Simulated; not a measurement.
# ThAu2In, PBE: a self-consistent calculation at fixed positions

Program: an electronic-structure code (development build), plane waves with its own PAW datasets. The cell is strained, with displaced atoms. It was generated, and needn't be a real material.

## Input

Lengths are in Å, energies in eV and positions fractional. Keys for the starting density, mixing and convergence are left out.

```yaml
crystal:
  lattice:
    - [-0.002409, 3.534846, 3.552364]
    - [3.501279, 0.021671, 3.528283]
    - [3.526787, 3.536274, -0.003837]
  atoms:
    - { symbol: Th, position: [0.452097, 0.552629, 0.560247] }
    - { symbol: Au, position: [0.331011, 0.253958, 0.226126] }
    - { symbol: Au, position: [0.743746, 0.765753, 0.706668] }
    - { symbol: In, position: [0.024052, 0.989295, 0.993169] }
kpoints:
  mp_grid: { grid: [5, 5, 5], shift: [0.0, 0.5, 0.0] }
magnetization:
  spin_polarized: false
scf:
  occupations: { method: fermi_dirac }
  lower_state_search: "off"
hamiltonian:
  pseudopotentials: { kind: paw }
  xc: pbe
basis:
  ecutwfc: 420
```

## Result

- Free energy: -45131.5407 eV per cell, -11282.8852 eV per atom (its zero depends on the PAW datasets)
- Energy extrapolated to zero smearing: -45131.5064 eV per cell
- Valence electrons: 63
- k-points at the start of the run: 63
- Spin: not polarised

Electrons near each atom are the smooth valence density's integral over a sphere (radii in Å: Th 1.40, Au 1.40, In 1.40). The spheres may overlap, only waves up to 11 Å⁻¹ are summed, and the values aren't ionic charges.

| Atom | Electrons |
|---|---|
| Th 1 | 8.71 |
| Au 2 | 18.02 |
| Au 3 | 18.02 |
| In 4 | 11.54 |

Long-wave Fourier components of the smooth valence density, as its integral over the cell times exp(-iG·r), in electrons:

| h k l | d, Å | Re | Im |
|---|---|---|---|
| 0 0 1 | 4.085 | 1.91 | 2.39 |
| 1 0 0 | 4.082 | -4.23 | -1.49 |
| 1 1 1 | 4.079 | 12.2 | 1.41 |
| 0 1 0 | 4.046 | 4.59 | 2.60 |
| 1 1 0 | 3.542 | -11.0 | 6.70 |
| 1 0 1 | 3.525 | -11.5 | -0.75 |
| 0 1 1 | 3.515 | -13.9 | -6.38 |
| 2 1 1 | 2.506 | 24.1 | -6.59 |
| 1 0 -1 | 2.505 | 25.1 | -7.89 |
| 1 1 2 | 2.497 | 25.9 | 0.66 |
| 0 1 -1 | 2.491 | 27.1 | -4.92 |
| 1 2 1 | 2.485 | 26.3 | -4.08 |
| 1 -1 0 | 2.481 | 25.9 | -3.11 |
| 2 1 0 | 2.140 | 10.3 | -5.51 |

This state isn't known to be the ground state.
